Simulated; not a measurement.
# MnTa4Se8, a composed functional: a self-consistent calculation at fixed positions

Program: an electronic-structure code (development build), plane waves with its own PAW datasets. The cell is a known structure type with other elements put in, at an estimated volume. It was generated, and needn't be a real material.

## Input

Lengths are in Å, energies in eV and positions fractional. Keys for the starting density, mixing and convergence are left out.

```yaml
crystal:
  lattice:
    - [0.0, 5.17191103, 5.17191103]
    - [5.17191103, 0.0, 5.17191103]
    - [5.17191103, 5.17191103, 0.0]
  atoms:
    - { symbol: Mn, position: [0.0, 0.0, 0.0] }
    - { symbol: Ta, position: [0.60247, 0.60247, 0.60247] }
    - { symbol: Ta, position: [0.19259, 0.60247, 0.60247] }
    - { symbol: Ta, position: [0.60247, 0.60247, 0.19259] }
    - { symbol: Ta, position: [0.60247, 0.19259, 0.60247] }
    - { symbol: Se, position: [0.3643, 0.3643, 0.3643] }
    - { symbol: Se, position: [0.9071, 0.3643, 0.3643] }
    - { symbol: Se, position: [0.3643, 0.3643, 0.9071] }
    - { symbol: Se, position: [0.3643, 0.9071, 0.3643] }
    - { symbol: Se, position: [0.8646, 0.8646, 0.8646] }
    - { symbol: Se, position: [0.4062, 0.8646, 0.8646] }
    - { symbol: Se, position: [0.8646, 0.8646, 0.4062] }
    - { symbol: Se, position: [0.8646, 0.4062, 0.8646] }
kpoints:
  mp_grid: { grid: [3, 3, 3], shift: [0.0, 0.0, 0.0] }
magnetization:
  spin_polarized: false
scf:
  occupations: { method: fermi_dirac, width: 0.0269 }
  lower_state_search: "off"
hamiltonian:
  pseudopotentials: { kind: paw }
  xc: { exchange: pbe, correlation: pbe }
basis:
  ecutwfc: 420
```

## Result

- Free energy: -87387.3584 eV per cell, -6722.1045 eV per atom (its zero depends on the PAW datasets)
- Energy extrapolated to zero smearing: -87387.3305 eV per cell
- Valence electrons: 195
- k-points at the start of the run: 4
- Spin: not polarised

Electrons near each atom are the smooth valence density's integral over a sphere (radii in Å: Mn 1.40, Ta 1.40, Se 1.40). The spheres may overlap, only waves up to 11 Å⁻¹ are summed, and the values aren't ionic charges.

| Atom | Electrons |
|---|---|
| Mn 1 | 14.47 |
| Ta 2 | 11.32 |
| Ta 3 | 11.32 |
| Ta 4 | 11.32 |
| Ta 5 | 11.32 |
| Se 6 | 15.28 |
| Se 7 | 15.28 |
| Se 8 | 15.28 |
| Se 9 | 15.28 |
| Se 10 | 15.15 |
| Se 11 | 15.15 |
| Se 12 | 15.15 |
| Se 13 | 15.15 |

Long-wave Fourier components of the smooth valence density, as its integral over the cell times exp(-iG·r), in electrons:

| h k l | d, Å | Re | Im |
|---|---|---|---|
| 0 0 1 | 5.972 | -8.34 | 9.09 |
| 0 1 0 | 5.972 | -8.34 | 9.09 |
| 1 0 0 | 5.972 | -8.34 | 9.09 |
| 1 1 1 | 5.972 | -8.34 | -9.09 |
| 0 1 1 | 5.172 | 9.74 | 0.00 |
| 1 0 1 | 5.172 | 9.74 | 0.00 |
| 1 1 0 | 5.172 | 9.74 | 0.00 |
| 1 2 1 | 3.657 | 15.7 | 0.00 |
| 2 1 1 | 3.657 | 15.7 | 0.00 |
| 0 1 -1 | 3.657 | 15.7 | 0.00 |
| 1 0 -1 | 3.657 | 15.7 | 0.00 |
| 1 1 2 | 3.657 | 15.7 | 0.00 |
| 1 -1 0 | 3.657 | 15.7 | 0.00 |
| 0 1 2 | 3.119 | 16.7 | 9.27 |

This state isn't known to be the ground state.
